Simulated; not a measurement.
# ScI, r2SCAN: a self-consistent calculation at fixed positions

Program: an electronic-structure code (development build), plane waves with its own PAW datasets. The cell is a known structure type with other elements put in, at an estimated volume. It was generated, and needn't be a real material.

## Input

Lengths are in Å, energies in eV and positions fractional. Keys for the starting density, mixing and convergence are left out.

```yaml
crystal:
  lattice:
    - [0.0, 2.928621, 2.928621]
    - [2.928621, 0.0, 2.928621]
    - [2.928621, 2.928621, 0.0]
  atoms:
    - { symbol: Sc, position: [0.0, 0.0, 0.0] }
    - { symbol: I, position: [0.5, 0.5, 0.5] }
kpoints:
  mp_grid: { grid: [5, 5, 5], shift: [0.0, 0.0, 0.0] }
magnetization:
  spin_polarized: false
scf:
  occupations: { method: fermi_dirac }
  lower_state_search: "off"
hamiltonian:
  pseudopotentials: { kind: paw }
  xc: r2scan
basis:
  ecutwfc: 500
```

## Result

- Free energy: -9669.2752 eV per cell, -4834.6376 eV per atom (its zero depends on the PAW datasets)
- Energy extrapolated to zero smearing: -9669.2383 eV per cell
- Valence electrons: 28
- k-points at the start of the run: 10
- Spin: not polarised

Electrons near each atom are the smooth valence density's integral over a sphere (radii in Å: Sc 1.40, I 1.40). The spheres may overlap, only waves up to 11 Å⁻¹ are summed, and the values aren't ionic charges.

| Atom | Electrons |
|---|---|
| Sc 1 | 9.61 |
| I 2 | 15.26 |

Long-wave Fourier components of the smooth valence density, as its integral over the cell times exp(-iG·r), in electrons:

| h k l | d, Å | Re | Im |
|---|---|---|---|
| 0 0 1 | 3.382 | -4.12 | 0.00 |
| 0 1 0 | 3.382 | -4.12 | 0.00 |
| 1 0 0 | 3.382 | -4.12 | 0.00 |
| 1 1 1 | 3.382 | -4.12 | 0.00 |
| 0 1 1 | 2.929 | 16.1 | 0.00 |
| 1 0 1 | 2.929 | 16.1 | 0.00 |
| 1 1 0 | 2.929 | 16.1 | 0.00 |
| 0 1 -1 | 2.071 | 11.1 | 0.00 |
| 1 0 -1 | 2.071 | 11.1 | 0.00 |
| 1 1 2 | 2.071 | 11.1 | 0.00 |
| 1 2 1 | 2.071 | 11.1 | 0.00 |
| 1 -1 0 | 2.071 | 11.1 | 0.00 |
| 2 1 1 | 2.071 | 11.1 | 0.00 |
| 0 1 2 | 1.766 | -2.00 | 0.00 |

This state isn't known to be the ground state.
